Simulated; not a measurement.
# Te2KNi2, r2SCAN: a self-consistent calculation at fixed positions

Program: an electronic-structure code (development build), plane waves with its own PAW datasets. The cell is a known structure type with other elements put in, then strained and with its atoms displaced. It was generated, and needn't be a real material.

## Input

Lengths are in Å, energies in eV and positions fractional. Keys for the starting density, mixing and convergence are left out.

```yaml
crystal:
  lattice:
    - [0.023042, 4.172496, 0.03234]
    - [4.11874, 0.023042, -0.047163]
    - [2.152091, 2.04209, -7.264305]
  atoms:
    - { symbol: Te, position: [0.343515, 0.381741, 0.264292] }
    - { symbol: Te, position: [0.643599, 0.617497, 0.71966] }
    - { symbol: K, position: [0.003548, 0.011454, 0.000203] }
    - { symbol: Ni, position: [0.756162, 0.227086, 0.506768] }
    - { symbol: Ni, position: [0.249967, 0.745191, 0.502254] }
kpoints:
  mp_grid: { grid: [5, 5, 3], shift: [0.5, 0.0, 0.0] }
magnetization:
  spin_polarized: false
scf:
  occupations: { method: gaussian, width: 0.0344 }
  lower_state_search: "off"
hamiltonian:
  pseudopotentials: { kind: paw }
  xc: r2scan
basis:
  ecutwfc: 500
```

## Result

- Free energy: -27224.4315 eV per cell, -5444.8863 eV per atom (its zero depends on the PAW datasets)
- Energy extrapolated to zero smearing: -27224.4295 eV per cell
- Valence electrons: 77
- k-points at the start of the run: 38
- Spin: not polarised

Electrons near each atom are the smooth valence density's integral over a sphere (radii in Å: Te 1.40, K 1.40, Ni 1.38). The spheres may overlap, only waves up to 11 Å⁻¹ are summed, and the values aren't ionic charges.

| Atom | Electrons |
|---|---|
| Te 1 | 14.15 |
| Te 2 | 14.24 |
| K 3 | 7.87 |
| Ni 4 | 17.45 |
| Ni 5 | 17.43 |

Long-wave Fourier components of the smooth valence density, as its integral over the cell times exp(-iG·r), in electrons:

| h k l | d, Å | Re | Im |
|---|---|---|---|
| 0 0 1 | 7.255 | -30.3 | 0.74 |
| 1 0 0 | 4.026 | -6.82 | -0.71 |
| 1 0 1 | 3.993 | -11.4 | -1.60 |
| 0 1 1 | 3.985 | -8.15 | -1.21 |
| 0 1 0 | 3.938 | -9.07 | -0.35 |
| 0 0 2 | 3.627 | 14.4 | -3.83 |
| 1 0 -1 | 3.184 | 22.5 | -0.28 |
| 0 1 2 | 3.171 | 23.5 | 1.44 |
| 1 0 2 | 3.135 | 21.7 | 1.92 |
| 0 1 -1 | 3.101 | 18.0 | -1.31 |
| 1 1 1 | 2.947 | -3.64 | 0.19 |
| 1 -1 0 | 2.914 | -3.81 | 3.78 |
| 1 1 2 | 2.736 | 27.8 | -0.57 |
| 1 -1 -1 | 2.730 | 24.7 | -1.73 |

This state isn't known to be the ground state.
